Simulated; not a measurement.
# Cs2YAgCl6, PBE with spin-orbit coupling: a self-consistent calculation at fixed positions

Program: an electronic-structure code (development build), plane waves with its own PAW datasets. The cell is a known structure type with other elements put in, at an estimated volume. It was generated, and needn't be a real material.

## Input

Lengths are in Å, energies in eV and positions fractional. Keys for the starting density, mixing and convergence are left out.

```yaml
crystal:
  lattice:
    - [0.0, 5.268741, 5.268741]
    - [5.268741, 0.0, 5.268741]
    - [5.268741, 5.268741, 0.0]
  atoms:
    - { symbol: Cs, position: [0.25, 0.25, 0.25] }
    - { symbol: Cs, position: [0.75, 0.75, 0.75] }
    - { symbol: "Y", position: [0.5, 0.5, 0.5] }
    - { symbol: Ag, position: [0.0, 0.0, 0.0] }
    - { symbol: Cl, position: [0.76, 0.24, 0.24] }
    - { symbol: Cl, position: [0.24, 0.76, 0.24] }
    - { symbol: Cl, position: [0.24, 0.76, 0.76] }
    - { symbol: Cl, position: [0.76, 0.24, 0.76] }
    - { symbol: Cl, position: [0.24, 0.24, 0.76] }
    - { symbol: Cl, position: [0.76, 0.76, 0.24] }
kpoints:
  mp_grid: { grid: [3, 3, 3], shift: [0.0, 0.0, 0.0] }
magnetization:
  noncollinear: true
  spin_orbit: true
scf:
  occupations: { method: fermi_dirac, width: 0.0285 }
hamiltonian:
  pseudopotentials: { kind: paw_fr }
  xc: pbe
basis:
  ecutwfc: 420
```

## Result

- Free energy: -29287.2096 eV per cell, -2928.7210 eV per atom (its zero depends on the PAW datasets)
- Energy extrapolated to zero smearing: -29287.2096 eV per cell
- Valence electrons: 90
- k-points at the start of the run: 4
- Spin: spinor wavefunctions, with every site's spin moment under 0.01 μB

Electrons near each atom are the smooth valence density's integral over a sphere (radii in Å: Cs 1.40, Y 1.40, Ag 1.40, Cl 1.28). The spheres may overlap, only waves up to 11 Å⁻¹ are summed, and the values aren't ionic charges.

| Atom | Electrons |
|---|---|
| Cs 1 | 6.68 |
| Cs 2 | 6.68 |
| Y 3 | 8.70 |
| Ag 4 | 18.12 |
| Cl 5 | 6.25 |
| Cl 6 | 6.25 |
| Cl 7 | 6.25 |
| Cl 8 | 6.25 |
| Cl 9 | 6.25 |
| Cl 10 | 6.25 |

Long-wave Fourier components of the smooth valence density, as its integral over the cell times exp(-iG·r), in electrons:

| h k l | d, Å | Re | Im |
|---|---|---|---|
| 0 1 0 | 6.084 | 10.6 | 0.00 |
| 1 0 0 | 6.084 | 10.6 | 0.00 |
| 1 1 1 | 6.084 | 10.6 | 0.00 |
| 0 0 1 | 6.084 | 10.6 | 0.00 |
| 0 1 1 | 5.269 | 23.8 | 0.00 |
| 1 0 1 | 5.269 | 23.8 | 0.00 |
| 1 1 0 | 5.269 | 23.8 | 0.00 |
| 1 -1 0 | 3.726 | 20.3 | 0.00 |
| 0 1 -1 | 3.726 | 20.3 | 0.00 |
| 1 0 -1 | 3.726 | 20.3 | 0.00 |
| 1 1 2 | 3.726 | 20.3 | 0.00 |
| 1 2 1 | 3.726 | 20.3 | 0.00 |
| 2 1 1 | 3.726 | 20.3 | 0.00 |
| 1 -1 1 | 3.177 | 7.18 | 0.00 |

This state isn't known to be the ground state.
